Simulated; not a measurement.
# Ca2H2Br2, a composed functional: a self-consistent calculation at fixed positions

Program: an electronic-structure code (development build), plane waves with its own PAW datasets. The cell is strained, with displaced atoms. It was generated, and needn't be a real material.

## Input

Lengths are in Å, energies in eV and positions fractional. Keys for the starting density, mixing and convergence are left out.

```yaml
crystal:
  lattice:
    - [3.64477, -0.110674, -0.122165]
    - [-0.110674, 3.843408, 0.092885]
    - [-0.250505, 0.190465, 7.671303]
  atoms:
    - { symbol: Ca, position: [0.983909, 0.542685, 0.151083] }
    - { symbol: Ca, position: [0.523684, 0.002798, 0.868428] }
    - { symbol: H, position: [0.97183, 0.964688, 0.026521] }
    - { symbol: H, position: [0.549609, 0.52726, 0.979964] }
    - { symbol: Br, position: [0.024398, 0.45273, 0.661653] }
    - { symbol: Br, position: [0.4742, 0.964611, 0.314927] }
kpoints:
  mp_grid: { grid: [3, 3, 1], shift: [0, 0, 0] }
magnetization:
  spin_polarized: false
scf:
  occupations: { method: fermi_dirac }
hamiltonian:
  pseudopotentials: { kind: paw }
  xc:
    exchange: pbe
    correlation: pbe
    exx: { coeff: 0.417, omega: 0.318 }
basis:
  ecutwfc: 420
```

## Result

The hybrid ran on the mesh above. Its free energy and density were then corrected to a 5×5×3 mesh, by adding the change that a PBE run showed between the two meshes.

- Free energy: -9247.9300 eV per cell, -1541.3217 eV per atom (its zero depends on the PAW datasets)
- Valence electrons: 36
- k-points at the start of the run: 5
- Spin: not polarised

Electrons near each atom are the smooth valence density's integral over a sphere (radii in Å: Ca 1.40, H 0.66, Br 1.40). The spheres may overlap, only waves up to 11 Å⁻¹ are summed, and the values aren't ionic charges.

| Atom | Electrons |
|---|---|
| Ca 1 | 8.64 |
| Ca 2 | 8.54 |
| H 3 | 0.76 |
| H 4 | 0.74 |
| Br 5 | 6.16 |
| Br 6 | 6.21 |

Long-wave Fourier components of the smooth valence density, as its integral over the cell times exp(-iG·r), in electrons:

| h k l | d, Å | Re | Im |
|---|---|---|---|
| 0 0 1 | 7.652 | 7.39 | -1.11 |
| 0 1 0 | 3.835 | 0.30 | 1.71 |
| 0 0 2 | 3.826 | -5.56 | -0.49 |
| 1 0 0 | 3.635 | 0.09 | 0.82 |
| 0 1 1 | 3.494 | 4.34 | 4.41 |
| 1 0 -1 | 3.368 | -0.74 | 5.41 |
| 0 1 -1 | 3.367 | -1.95 | -1.52 |
| 1 0 1 | 3.204 | -1.16 | -1.75 |
| 0 1 2 | 2.773 | 0.99 | 13.3 |
| 1 0 -2 | 2.724 | -0.35 | 14.8 |
| 1 -1 0 | 2.716 | -12.7 | -0.18 |
| 0 1 -2 | 2.648 | 0.16 | -12.8 |
| 1 -1 -1 | 2.627 | -0.12 | -1.75 |
| 1 1 0 | 2.566 | -12.0 | 0.50 |

This state isn't known to be the ground state.
